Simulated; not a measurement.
# Ir4Sn4, BLYP: a self-consistent calculation at fixed positions

Program: an electronic-structure code (development build), plane waves with its own PAW datasets. The cell is a known structure type with other elements put in, then strained and with its atoms displaced. It was generated, and needn't be a real material.

## Input

Lengths are in Å, energies in eV and positions fractional. Keys for the starting density, mixing and convergence are left out.

```yaml
crystal:
  lattice:
    - [4.920805, 0.05733, -0.075183]
    - [0.05733, 5.232442, 0.229515]
    - [-0.075183, 0.229515, 5.151942]
  atoms:
    - { symbol: Ir, position: [0.077738, 0.125549, 0.05236] }
    - { symbol: Ir, position: [0.410388, 0.91812, 0.605308] }
    - { symbol: Ir, position: [0.585253, 0.40636, 0.921683] }
    - { symbol: Ir, position: [0.903623, 0.621006, 0.391588] }
    - { symbol: Sn, position: [0.400606, 0.401343, 0.394583] }
    - { symbol: Sn, position: [0.100848, 0.600114, 0.910104] }
    - { symbol: Sn, position: [0.901589, 0.100231, 0.594418] }
    - { symbol: Sn, position: [0.571358, 0.924326, 0.103263] }
kpoints:
  mp_grid: { grid: [4, 4, 4], shift: [0.5, 0.5, 0.0] }
magnetization:
  spin_polarized: false
scf:
  occupations: { method: fermi_dirac }
  lower_state_search: "off"
hamiltonian:
  pseudopotentials: { kind: paw }
  xc: blyp
basis:
  ecutwfc: 420
```

## Result

- Free energy: -72001.9480 eV per cell, -9000.2435 eV per atom (its zero depends on the PAW datasets)
- Energy extrapolated to zero smearing: -72001.9139 eV per cell
- Valence electrons: 124
- k-points at the start of the run: 32
- Spin: not polarised

Electrons near each atom are the smooth valence density's integral over a sphere (radii in Å: Ir 1.40, Sn 1.40). The spheres may overlap, only waves up to 11 Å⁻¹ are summed, and the values aren't ionic charges.

| Atom | Electrons |
|---|---|
| Ir 1 | 16.29 |
| Ir 2 | 16.20 |
| Ir 3 | 16.22 |
| Ir 4 | 16.14 |
| Sn 5 | 12.61 |
| Sn 6 | 12.71 |
| Sn 7 | 12.66 |
| Sn 8 | 12.70 |

Long-wave Fourier components of the smooth valence density, as its integral over the cell times exp(-iG·r), in electrons:

| h k l | d, Å | Re | Im |
|---|---|---|---|
| 0 1 0 | 5.216 | 1.11 | -2.61 |
| 0 0 1 | 5.135 | 3.98 | 0.49 |
| 1 0 0 | 4.918 | -1.02 | -0.76 |
| 0 1 1 | 3.833 | -0.98 | -3.42 |
| 1 1 0 | 3.623 | -1.90 | -1.61 |
| 1 0 -1 | 3.609 | -1.90 | 0.29 |
| 1 -1 0 | 3.535 | -0.50 | -2.57 |
| 0 1 -1 | 3.507 | -3.51 | -11.4 |
| 1 0 1 | 3.497 | 2.96 | -3.80 |
| 1 -1 -1 | 3.031 | 4.21 | 12.6 |
| 1 1 1 | 3.016 | 9.30 | 11.2 |
| 1 1 -1 | 2.908 | 1.94 | -15.6 |
| 1 -1 1 | 2.805 | 1.63 | -8.60 |
| 0 2 0 | 2.608 | 19.1 | -2.93 |

This state isn't known to be the ground state.
